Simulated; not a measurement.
# Ag2Ga2Se4, BLYP: a self-consistent calculation at fixed positions

Program: an electronic-structure code (development build), plane waves with its own PAW datasets. The cell is strained, with displaced atoms. It was generated, and needn't be a real material.

## Input

Lengths are in Å, energies in eV and positions fractional. Keys for the starting density, mixing and convergence are left out.

```yaml
crystal:
  lattice:
    - [-0.016562, 5.900582, 0.029364]
    - [5.963419, -0.016562, 0.045394]
    - [2.932085, 2.915266, -5.440534]
  atoms:
    - { symbol: Ag, position: [0.981407, 0.016008, 0.00357] }
    - { symbol: Ag, position: [0.76737, 0.234501, 0.48308] }
    - { symbol: Ga, position: [0.486822, 0.546832, 0.984235] }
    - { symbol: Ga, position: [0.239185, 0.734873, 0.504377] }
    - { symbol: Se, position: [0.37254, 0.37058, 0.767855] }
    - { symbol: Se, position: [0.622941, 0.138401, 0.238657] }
    - { symbol: Se, position: [0.87166, 0.845971, 0.761019] }
    - { symbol: Se, position: [0.14977, 0.626453, 0.252777] }
kpoints:
  mp_grid: { grid: [4, 4, 4], shift: [0.5, 0.5, 0.5] }
magnetization:
  spin_polarized: false
scf:
  occupations: { method: fermi_dirac, width: 0.1198 }
  lower_state_search: "off"
hamiltonian:
  pseudopotentials: { kind: paw }
  xc: blyp
basis:
  ecutwfc: 420
```

## Result

- Free energy: -44720.5957 eV per cell, -5590.0745 eV per atom (its zero depends on the PAW datasets)
- Energy extrapolated to zero smearing: -44720.5940 eV per cell
- Valence electrons: 128
- k-points at the start of the run: 32
- Spin: not polarised

Electrons near each atom are the smooth valence density's integral over a sphere (radii in Å: Ag 1.40, Ga 1.40, Se 1.40). The spheres may overlap, only waves up to 11 Å⁻¹ are summed, and the values aren't ionic charges.

| Atom | Electrons |
|---|---|
| Ag 1 | 18.23 |
| Ag 2 | 18.19 |
| Ga 3 | 12.19 |
| Ga 4 | 12.04 |
| Se 5 | 15.11 |
| Se 6 | 15.20 |
| Se 7 | 15.21 |
| Se 8 | 15.23 |

Long-wave Fourier components of the smooth valence density, as the integral over the cell of the density times exp(-iG·r), in electrons:

| h k l | d, Å | Re | Im |
|---|---|---|---|
| 0 0 1 | 5.477 | 3.33 | -0.83 |
| 0 1 0 | 5.271 | 3.73 | -3.02 |
| 1 0 0 | 5.216 | 5.82 | 4.69 |
| 0 1 1 | 5.204 | 0.94 | 2.91 |
| 1 0 1 | 5.173 | 1.95 | -3.49 |
| 1 -1 0 | 4.206 | -0.73 | 8.94 |
| 1 1 1 | 4.182 | 0.02 | -7.27 |
| 1 1 0 | 3.353 | 45.8 | 45.8 |
| 1 -1 1 | 3.342 | 48.8 | 50.9 |
| 1 -1 -1 | 3.330 | 43.6 | -44.6 |
| 1 1 2 | 3.296 | 42.7 | -42.6 |
| 0 1 -1 | 3.135 | 7.63 | 6.11 |
| 1 0 -1 | 3.119 | 0.43 | -2.64 |
| 0 1 2 | 3.093 | 8.26 | -7.05 |

This state isn't known to be the ground state.
